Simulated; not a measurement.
# Pa, r2SCAN: a self-consistent calculation at fixed positions

Program: an electronic-structure code (development build), plane waves with its own PAW datasets. The cell is a known structure type with other elements put in, at an estimated volume. It was generated, and needn't be a real material.

## Input

Lengths are in Å, energies in eV and positions fractional. Keys for the starting density, mixing and convergence are left out.

```yaml
crystal:
  lattice:
    - [0.0, 2.336587, 2.336587]
    - [2.336587, 0.0, 2.336587]
    - [2.336587, 2.336587, 0.0]
  atoms:
    - { symbol: Pa, position: [0.0, 0.0, 0.0] }
kpoints:
  mp_grid: { grid: [7, 7, 7], shift: [0.0, 0.0, 0.0] }
magnetization:
  spin_polarized: false
scf:
  occupations: { method: fermi_dirac, width: 0.0127 }
  lower_state_search: "off"
hamiltonian:
  pseudopotentials: { kind: paw }
  xc: r2scan
basis:
  ecutwfc: 500
```

## Result

- Free energy: -13657.4551 eV per cell, -13657.4551 eV per atom (its zero depends on the PAW datasets)
- Energy extrapolated to zero smearing: -13657.4537 eV per cell
- Valence electrons: 13
- k-points at the start of the run: 20
- Spin: not polarised

Electrons near each atom are the smooth valence density's integral over a sphere (radii in Å: Pa 1.40). The spheres may overlap, only waves up to 11 Å⁻¹ are summed, and the values aren't ionic charges.

| Atom | Electrons |
|---|---|
| Pa 1 | 9.93 |

Long-wave Fourier components of the smooth valence density, as its integral over the cell times exp(-iG·r), in electrons:

| h k l | d, Å | Re | Im |
|---|---|---|---|
| 0 0 1 | 2.698 | 3.71 | 0.00 |
| 0 1 0 | 2.698 | 3.71 | 0.00 |
| 1 0 0 | 2.698 | 3.71 | 0.00 |
| 1 1 1 | 2.698 | 3.71 | 0.00 |
| 0 1 1 | 2.337 | 2.59 | 0.00 |
| 1 0 1 | 2.337 | 2.59 | 0.00 |
| 1 1 0 | 2.337 | 2.59 | 0.00 |
| 0 1 -1 | 1.652 | 0.66 | 0.00 |
| 1 0 -1 | 1.652 | 0.66 | 0.00 |
| 1 1 2 | 1.652 | 0.66 | 0.00 |
| 1 -1 0 | 1.652 | 0.66 | 0.00 |
| 1 2 1 | 1.652 | 0.66 | 0.00 |
| 2 1 1 | 1.652 | 0.66 | 0.00 |
| 0 0 2 | 1.349 | -0.11 | 0.00 |

This state isn't known to be the ground state.
